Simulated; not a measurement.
# PdRb2Cl6, CAM-B3LYP: a self-consistent calculation at fixed positions

Program: an electronic-structure code (development build), plane waves with its own PAW datasets. The cell is strained, with displaced atoms. It was generated, and needn't be a real material.

## Input

Lengths are in Å, energies in eV and positions fractional. Keys for the starting density, mixing and convergence are left out.

```yaml
crystal:
  lattice:
    - [-0.053491, 5.076288, 5.20697]
    - [4.860122, 0.02101, 5.132469]
    - [4.853552, 4.995217, 0.027579]
  atoms:
    - { symbol: Pd, position: [0.985735, 0.003315, 0.014773] }
    - { symbol: Rb, position: [0.240159, 0.27034, 0.266703] }
    - { symbol: Rb, position: [0.794276, 0.737528, 0.727469] }
    - { symbol: Cl, position: [0.746881, 0.267369, 0.253098] }
    - { symbol: Cl, position: [0.275046, 0.760355, 0.200683] }
    - { symbol: Cl, position: [0.17663, 0.761853, 0.768501] }
    - { symbol: Cl, position: [0.752751, 0.219808, 0.794638] }
    - { symbol: Cl, position: [0.275664, 0.195106, 0.808189] }
    - { symbol: Cl, position: [0.767417, 0.758428, 0.215617] }
kpoints:
  mp_grid: { grid: [2, 2, 2], shift: [0, 0, 0] }
magnetization:
  spin_polarized: false
scf:
  occupations: { method: fermi_dirac, width: 0.0728 }
hamiltonian:
  pseudopotentials: { kind: paw }
  xc: cam_b3lyp
basis:
  ecutwfc: 420
```

## Result

The hybrid ran on the mesh above. Its free energy and density were then corrected to a 3×3×3 mesh, by adding the change that a BLYP run showed between the two meshes.

- Free energy: -20075.2283 eV per cell, -2230.5809 eV per atom (its zero depends on the PAW datasets)
- Valence electrons: 78
- k-points at the start of the run: 8
- Spin: not polarised

Electrons near each atom are the smooth valence density's integral over a sphere (radii in Å: Pd 1.40, Rb 1.40, Cl 1.28). The spheres may overlap, only waves up to 11 Å⁻¹ are summed, and the values aren't ionic charges.

| Atom | Electrons |
|---|---|
| Pd 1 | 17.17 |
| Rb 2 | 7.43 |
| Rb 3 | 7.44 |
| Cl 4 | 6.15 |
| Cl 5 | 6.18 |
| Cl 6 | 6.17 |
| Cl 7 | 6.22 |
| Cl 8 | 6.14 |
| Cl 9 | 6.16 |

Long-wave Fourier components of the smooth valence density, as the integral over the cell of the density times exp(-iG·r), in electrons:

| h k l | d, Å | Re | Im |
|---|---|---|---|
| 1 0 0 | 5.874 | 19.3 | 1.83 |
| 1 1 1 | 5.789 | 13.9 | -0.64 |
| 0 1 0 | 5.762 | 17.7 | 0.15 |
| 0 0 1 | 5.750 | 21.1 | -1.72 |
| 1 1 0 | 5.155 | 12.7 | 3.99 |
| 1 0 1 | 5.024 | 12.2 | 1.57 |
| 0 1 1 | 4.883 | 12.9 | 1.72 |
| 2 1 1 | 3.635 | 13.1 | 3.73 |
| 0 1 -1 | 3.563 | 16.1 | -1.76 |
| 1 0 -1 | 3.562 | 13.9 | -1.70 |
| 1 2 1 | 3.529 | 14.0 | -2.09 |
| 1 -1 0 | 3.523 | 13.7 | -3.10 |
| 1 1 2 | 3.481 | 13.6 | -3.61 |
| 2 1 0 | 3.114 | 9.64 | 3.95 |

This state isn't known to be the ground state.
